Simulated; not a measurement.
# Br2C2N6H6, a composed functional: a self-consistent calculation at fixed positions

Program: an electronic-structure code (development build), plane waves with its own PAW datasets. The cell is a known structure type with other elements put in, at an estimated volume. It was generated, and needn't be a real material.

## Input

Lengths are in Å, energies in eV and positions fractional. Keys for the starting density, mixing and convergence are left out.

```yaml
crystal:
  lattice:
    - [2.705999, 4.686933, 0.0]
    - [-2.706009, 4.686933, 0.0]
    - [0.0, 0.0, 6.86367]
  atoms:
    - { symbol: Br, position: [0.0, 0.0, 0.0] }
    - { symbol: Br, position: [0.0, 0.0, 0.5] }
    - { symbol: C, position: [0.33333, 0.33334, 0.25] }
    - { symbol: C, position: [0.66667, 0.66666, 0.75] }
    - { symbol: "N", position: [0.3174, 0.0806, 0.25] }
    - { symbol: "N", position: [0.9194, 0.398, 0.75] }
    - { symbol: "N", position: [0.602, 0.3174, 0.25] }
    - { symbol: "N", position: [0.6826, 0.9194, 0.75] }
    - { symbol: "N", position: [0.0806, 0.602, 0.25] }
    - { symbol: "N", position: [0.398, 0.6826, 0.75] }
    - { symbol: H, position: [0.5294, 0.9097, 0.25] }
    - { symbol: H, position: [0.0903, 0.4391, 0.75] }
    - { symbol: H, position: [0.5609, 0.5294, 0.25] }
    - { symbol: H, position: [0.4706, 0.0903, 0.75] }
    - { symbol: H, position: [0.9097, 0.5609, 0.25] }
    - { symbol: H, position: [0.4391, 0.4706, 0.75] }
kpoints:
  mp_grid: { grid: [4, 4, 3], shift: [0.0, 0.0, 0.5] }
magnetization:
  spin_polarized: false
scf:
  occupations: { method: methfessel_paxton, width: 0.1786 }
  lower_state_search: "off"
hamiltonian:
  pseudopotentials: { kind: paw }
  xc: { exchange: rpw86, correlation: lda }
basis:
  ecutwfc: 420
```

## Result

- Free energy: -8695.6959 eV per cell, -543.4810 eV per atom (its zero depends on the PAW datasets)
- Energy extrapolated to zero smearing: -8695.6986 eV per cell
- Valence electrons: 58
- k-points at the start of the run: 8
- Spin: not polarised

Electrons near each atom are the smooth valence density's integral over a sphere (radii in Å: Br 1.40, C 1.06, N 1.02, H 0.66). The spheres may overlap, only waves up to 11 Å⁻¹ are summed, and the values aren't ionic charges.

| Atom | Electrons |
|---|---|
| Br 1 | 5.74 |
| Br 2 | 5.74 |
| C 3 | 4.81 |
| C 4 | 4.81 |
| N 5 | 5.14 |
| N 6 | 5.14 |
| N 7 | 5.14 |
| N 8 | 5.14 |
| N 9 | 5.14 |
| N 10 | 5.14 |
| H 11 | 0.91 |
| H 12 | 0.91 |
| H 13 | 0.91 |
| H 14 | 0.91 |
| H 15 | 0.91 |
| H 16 | 0.91 |

Long-wave Fourier components of the smooth valence density, as its integral over the cell times exp(-iG·r), in electrons:

| h k l | d, Å | Re | Im |
|---|---|---|---|
| 1 0 0 | 4.687 | 2.14 | 0.00 |
| 1 1 0 | 4.687 | 2.14 | 0.00 |
| 0 1 0 | 4.687 | 2.14 | 0.00 |
| 1 0 1 | 3.871 | -9.56 | 0.00 |
| 1 0 -1 | 3.871 | 9.56 | 0.00 |
| 1 1 1 | 3.871 | 9.56 | 0.00 |
| 1 1 -1 | 3.871 | -9.56 | 0.00 |
| 0 1 1 | 3.871 | -9.56 | 0.00 |
| 0 1 -1 | 3.871 | 9.56 | 0.00 |
| 0 0 2 | 3.432 | -23.9 | 0.00 |
| 1 0 2 | 2.769 | 9.94 | 0.00 |
| 1 0 -2 | 2.769 | 9.94 | 0.00 |
| 1 1 2 | 2.769 | 9.94 | 0.00 |
| 1 1 -2 | 2.769 | 9.94 | 0.00 |

This state isn't known to be the ground state.
